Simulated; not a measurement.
# Ge2Mn2As4, r2SCAN: a self-consistent calculation at fixed positions

Program: an electronic-structure code (development build), plane waves with its own PAW datasets. The cell is a known structure type with other elements put in, at an estimated volume. It was generated, and needn't be a real material.

## Input

Lengths are in Å, energies in eV and positions fractional. Keys for the starting density, mixing and convergence are left out.

```yaml
crystal:
  lattice:
    - [0.0, 5.61636986, 0.0]
    - [5.61636986, 0.0, 0.0]
    - [2.80818443, 2.80818443, -5.53407865]
  atoms:
    - { symbol: Ge, position: [0.5, 0.5, 0.0] }
    - { symbol: Ge, position: [0.25, 0.75, 0.5] }
    - { symbol: Mn, position: [0.0, 0.0, 0.0] }
    - { symbol: Mn, position: [0.75, 0.25, 0.5] }
    - { symbol: As, position: [0.375, 0.389, 0.75] }
    - { symbol: As, position: [0.611, 0.125, 0.25] }
    - { symbol: As, position: [0.875, 0.861, 0.75] }
    - { symbol: As, position: [0.139, 0.625, 0.25] }
kpoints:
  mp_grid: { grid: [4, 4, 3], shift: [0.5, 0.5, 0.0] }
magnetization:
  spin_polarized: false
scf:
  occupations: { method: fermi_dirac, width: 0.082 }
  lower_state_search: "off"
hamiltonian:
  pseudopotentials: { kind: paw }
  xc: r2scan
basis:
  ecutwfc: 500
```

## Result

- Free energy: -35868.4193 eV per cell, -4483.5524 eV per atom (its zero depends on the PAW datasets)
- Energy extrapolated to zero smearing: -35868.3233 eV per cell
- Valence electrons: 118
- k-points at the start of the run: 16
- Spin: not polarised

Electrons near each atom are the smooth valence density's integral over a sphere (radii in Å: Ge 1.40, Mn 1.40, As 1.40). The spheres may overlap, only waves up to 11 Å⁻¹ are summed, and the values aren't ionic charges.

| Atom | Electrons |
|---|---|
| Ge 1 | 13.21 |
| Ge 2 | 13.21 |
| Mn 3 | 14.35 |
| Mn 4 | 14.35 |
| As 5 | 14.29 |
| As 6 | 14.29 |
| As 7 | 14.29 |
| As 8 | 14.29 |

Long-wave Fourier components of the smooth valence density, as the integral over the cell of the density times exp(-iG·r), in electrons:

| h k l | d, Å | Re | Im |
|---|---|---|---|
| 0 1 0 | 5.008 | -0.52 | 0.52 |
| 0 1 1 | 5.008 | -0.52 | -0.52 |
| 1 0 0 | 5.008 | -0.52 | -0.52 |
| 1 0 1 | 5.008 | -0.52 | 0.52 |
| 1 1 0 | 3.227 | 41.7 | 42.1 |
| 1 1 2 | 3.227 | 41.7 | -42.1 |
| 1 -1 1 | 3.227 | 41.7 | 42.1 |
| 1 -1 -1 | 3.227 | 41.7 | -42.1 |
| 0 1 2 | 3.084 | 2.08 | -2.08 |
| 0 1 -1 | 3.084 | 2.08 | 2.08 |
| 1 0 2 | 3.084 | 2.08 | 2.08 |
| 1 0 -1 | 3.084 | 2.08 | -2.08 |
| 0 2 1 | 2.808 | 0.41 | 0.00 |
| 2 0 1 | 2.808 | 0.41 | 0.00 |

This state isn't known to be the ground state. Spin polarisation was switched off, and a magnetic state may lie much lower.
